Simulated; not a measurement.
# Cd6Lu2, PBE: a self-consistent calculation at fixed positions

Program: an electronic-structure code (development build), plane waves with its own PAW datasets. The cell is strained, with displaced atoms. It was generated, and needn't be a real material.

## Input

Lengths are in Å, energies in eV and positions fractional. Keys for the starting density, mixing and convergence are left out.

```yaml
crystal:
  lattice:
    - [3.478109, 5.093218, 0.031257]
    - [3.462294, -5.082481, 0.024822]
    - [-0.037472, -0.002919, -4.68965]
  atoms:
    - { symbol: Cd, position: [0.312807, 0.116775, 0.754259] }
    - { symbol: Cd, position: [0.653129, 0.844763, 0.234618] }
    - { symbol: Cd, position: [0.083838, 0.309097, 0.215784] }
    - { symbol: Cd, position: [0.907852, 0.697641, 0.731927] }
    - { symbol: Lu, position: [0.355436, 0.65279, 0.697668] }
    - { symbol: Lu, position: [0.620403, 0.337132, 0.251173] }
    - { symbol: Cd, position: [0.830584, 0.204316, 0.73725] }
    - { symbol: Cd, position: [0.186097, 0.773528, 0.187096] }
kpoints:
  mp_grid: { grid: [3, 3, 4], shift: [0.5, 0.0, 0.5] }
magnetization:
  spin_polarized: false
scf:
  occupations: { method: fermi_dirac }
  lower_state_search: "off"
hamiltonian:
  pseudopotentials: { kind: paw }
  xc: pbe
basis:
  ecutwfc: 420
```

## Result

- Free energy: -78991.4673 eV per cell, -9873.9334 eV per atom (its zero depends on the PAW datasets)
- Energy extrapolated to zero smearing: -78991.3990 eV per cell
- Valence electrons: 170
- k-points at the start of the run: 18
- Spin: not polarised

Electrons near each atom are the smooth valence density's integral over a sphere (radii in Å: Cd 1.40, Lu 1.40). The spheres may overlap, only waves up to 11 Å⁻¹ are summed, and the values aren't ionic charges.

| Atom | Electrons |
|---|---|
| Cd 1 | 18.91 |
| Cd 2 | 18.92 |
| Cd 3 | 18.96 |
| Cd 4 | 18.93 |
| Lu 5 | 23.02 |
| Lu 6 | 22.92 |
| Cd 7 | 18.94 |
| Cd 8 | 19.05 |

Long-wave Fourier components of the smooth valence density, as its integral over the cell times exp(-iG·r), in electrons:

| h k l | d, Å | Re | Im |
|---|---|---|---|
| 1 0 0 | 5.742 | -0.97 | -4.11 |
| 0 1 0 | 5.725 | -5.63 | 2.83 |
| 1 -1 0 | 5.088 | -18.7 | 2.97 |
| 0 0 1 | 4.689 | 1.90 | 0.49 |
| 1 0 -1 | 3.657 | -5.93 | -10.6 |
| 0 1 -1 | 3.650 | 12.7 | -6.76 |
| 1 0 1 | 3.607 | 17.7 | 3.77 |
| 0 1 1 | 3.606 | -3.52 | 3.35 |
| 1 1 0 | 3.470 | 13.9 | -2.19 |
| 1 -1 -1 | 3.450 | -5.02 | -4.70 |
| 1 -1 1 | 3.446 | 2.02 | -2.70 |
| 2 -1 0 | 3.051 | -2.08 | 6.80 |
| 1 -2 0 | 3.044 | 10.3 | -0.83 |
| 2 0 0 | 2.871 | -21.1 | -1.15 |

This state isn't known to be the ground state.
